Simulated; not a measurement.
# C2H6, r2SCAN: a self-consistent calculation at fixed positions

Program: an electronic-structure code (development build), plane waves with its own PAW datasets. The system is an isolated atom, molecule or cluster in a periodic box.

## Input

Lengths are in Å, energies in eV and positions fractional. Keys for the starting density, mixing and convergence are left out.

```yaml
crystal:
  lattice:
    - [10.404636, 0.0, 0.0]
    - [0.0, 11.41862, 0.0]
    - [0.0, 0.0, 11.236529]
  atoms:
    - { symbol: C, position: [0.482233877, 0.43367348, 0.52014624] }
    - { symbol: C, position: [0.482536059, 0.557906265, 0.470916196] }
    - { symbol: H, position: [0.418530966, 0.381365018, 0.471499011] }
    - { symbol: H, position: [0.448931166, 0.437642114, 0.612454872] }
    - { symbol: H, position: [0.580315859, 0.400411759, 0.519079835] }
    - { symbol: H, position: [0.581469034, 0.584306127, 0.454581855] }
    - { symbol: H, position: [0.433461274, 0.560124227, 0.387545128] }
    - { symbol: H, position: [0.440018959, 0.618634982, 0.533207483] }
kpoints:
  mp_grid: { grid: [1, 1, 1], shift: [0.0, 0.0, 0.0] }
magnetization:
  spin_polarized: false
scf:
  occupations: { method: fermi_dirac }
  lower_state_search: "off"
hamiltonian:
  pseudopotentials: { kind: paw }
  xc: r2scan
basis:
  ecutwfc: 500
```

## Result

- Free energy: -600.4562 eV per cell, -75.0570 eV per atom (its zero depends on the PAW datasets)
- Energy extrapolated to zero smearing: -600.4562 eV per cell
- Valence electrons: 14
- k-points at the start of the run: 1
- Spin: not polarised

Electrons near each atom are the smooth valence density's integral over a sphere (radii in Å: C 1.06, H 0.66). The spheres may overlap, only waves up to 11 Å⁻¹ are summed, and the values aren't ionic charges.

| Atom | Electrons |
|---|---|
| C 1 | 4.69 |
| C 2 | 4.69 |
| H 3 | 0.94 |
| H 4 | 0.88 |
| H 5 | 0.89 |
| H 6 | 0.89 |
| H 7 | 0.91 |
| H 8 | 0.90 |

Long-wave Fourier components of the smooth valence density, as its integral over the cell times exp(-iG·r), in electrons:

| h k l | d, Å | Re | Im |
|---|---|---|---|
| 0 1 0 | 11.419 | -12.0 | -0.28 |
| 0 0 1 | 11.236 | -12.9 | -0.34 |
| 1 0 0 | 10.405 | -12.9 | -1.42 |
| 0 1 1 | 8.009 | 11.9 | 0.61 |
| 0 1 -1 | 8.009 | 10.1 | -0.03 |
| 1 1 0 | 7.691 | 11.0 | 1.44 |
| 1 -1 0 | 7.691 | 11.0 | 0.97 |
| 1 0 1 | 7.634 | 11.8 | 1.51 |
| 1 0 -1 | 7.634 | 11.9 | 0.94 |
| 1 1 1 | 6.346 | -10.9 | -1.57 |
| 1 1 -1 | 6.346 | -9.31 | -0.99 |
| 1 -1 1 | 6.346 | -9.37 | -1.03 |
| 1 -1 -1 | 6.346 | -11.0 | -0.54 |
| 0 2 0 | 5.709 | 7.01 | 0.34 |

This state isn't known to be the ground state.
